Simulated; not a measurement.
# Bi2O2I2, a composed functional: a self-consistent calculation at fixed positions

Program: an electronic-structure code (development build), plane waves with its own PAW datasets. The cell is a slab in vacuum. It was generated, and needn't be a real material.

## Input

Lengths are in Å, energies in eV and positions fractional. Keys for the starting density, mixing and convergence are left out.

```yaml
crystal:
  lattice:
    - [7.200598, 0.0, 0.0]
    - [0.048482, 4.077057, 0.0]
    - [0.0, 0.0, 19.12410105]
  atoms:
    - { symbol: Bi, position: [0.134033, 0.971814, 0.44446534] }
    - { symbol: Bi, position: [0.861378, 0.572428, 0.55553466] }
    - { symbol: O, position: [0.998322, 0.991829, 0.54895693] }
    - { symbol: O, position: [0.975568, 0.492962, 0.44899326] }
    - { symbol: I, position: [0.677861, 0.026398, 0.452407] }
    - { symbol: I, position: [0.365346, 0.499603, 0.5509814] }
kpoints:
  mp_grid: { grid: [3, 5, 1], shift: [0.5, 0.0, 0.0] }
magnetization:
  spin_polarized: false
scf:
  occupations: { method: gaussian, width: 0.1569 }
  lower_state_search: "off"
hamiltonian:
  pseudopotentials: { kind: paw }
  xc: { exchange: r2scan, correlation: pbe }
efield:
  axis: 3
  dipole_correction: true
basis:
  ecutwfc: 500
```

## Result

- Free energy: -41008.8857 eV per cell, -6834.8143 eV per atom (its zero depends on the PAW datasets)
- Energy extrapolated to zero smearing: -41008.8857 eV per cell
- Valence electrons: 76
- k-points at the start of the run: 8
- Spin: not polarised

Electrons near each atom are the smooth valence density's integral over a sphere (radii in Å: Bi 1.40, O 0.95, I 1.40). The spheres may overlap, only waves up to 11 Å⁻¹ are summed, and the values aren't ionic charges.

| Atom | Electrons |
|---|---|
| Bi 1 | 12.57 |
| Bi 2 | 12.79 |
| O 3 | 5.76 |
| O 4 | 5.66 |
| I 5 | 15.16 |
| I 6 | 15.12 |

Long-wave Fourier components of the smooth valence density, as its integral over the cell times exp(-iG·r), in electrons:

| h k l | d, Å | Re | Im |
|---|---|---|---|
| 0 0 1 | 19.124 | -70.9 | 0.28 |
| 0 0 2 | 9.562 | 56.9 | -0.45 |
| 1 0 0 | 7.200 | 11.4 | 3.49 |
| 1 0 1 | 6.738 | -9.09 | -4.71 |
| 1 0 -1 | 6.738 | -12.1 | -2.01 |
| 0 0 3 | 6.375 | -37.2 | 0.46 |
| 1 0 2 | 5.752 | 5.28 | 5.40 |
| 1 0 -2 | 5.752 | 11.1 | 0.56 |
| 0 0 4 | 4.781 | 16.1 | -0.30 |
| 1 0 3 | 4.773 | -0.62 | -5.41 |
| 1 0 -3 | 4.773 | -8.91 | 0.60 |
| 0 1 0 | 4.077 | 0.67 | 4.09 |
| 0 1 1 | 3.987 | -2.33 | -14.5 |
| 0 1 -1 | 3.987 | 0.89 | 6.94 |

This state isn't known to be the ground state.
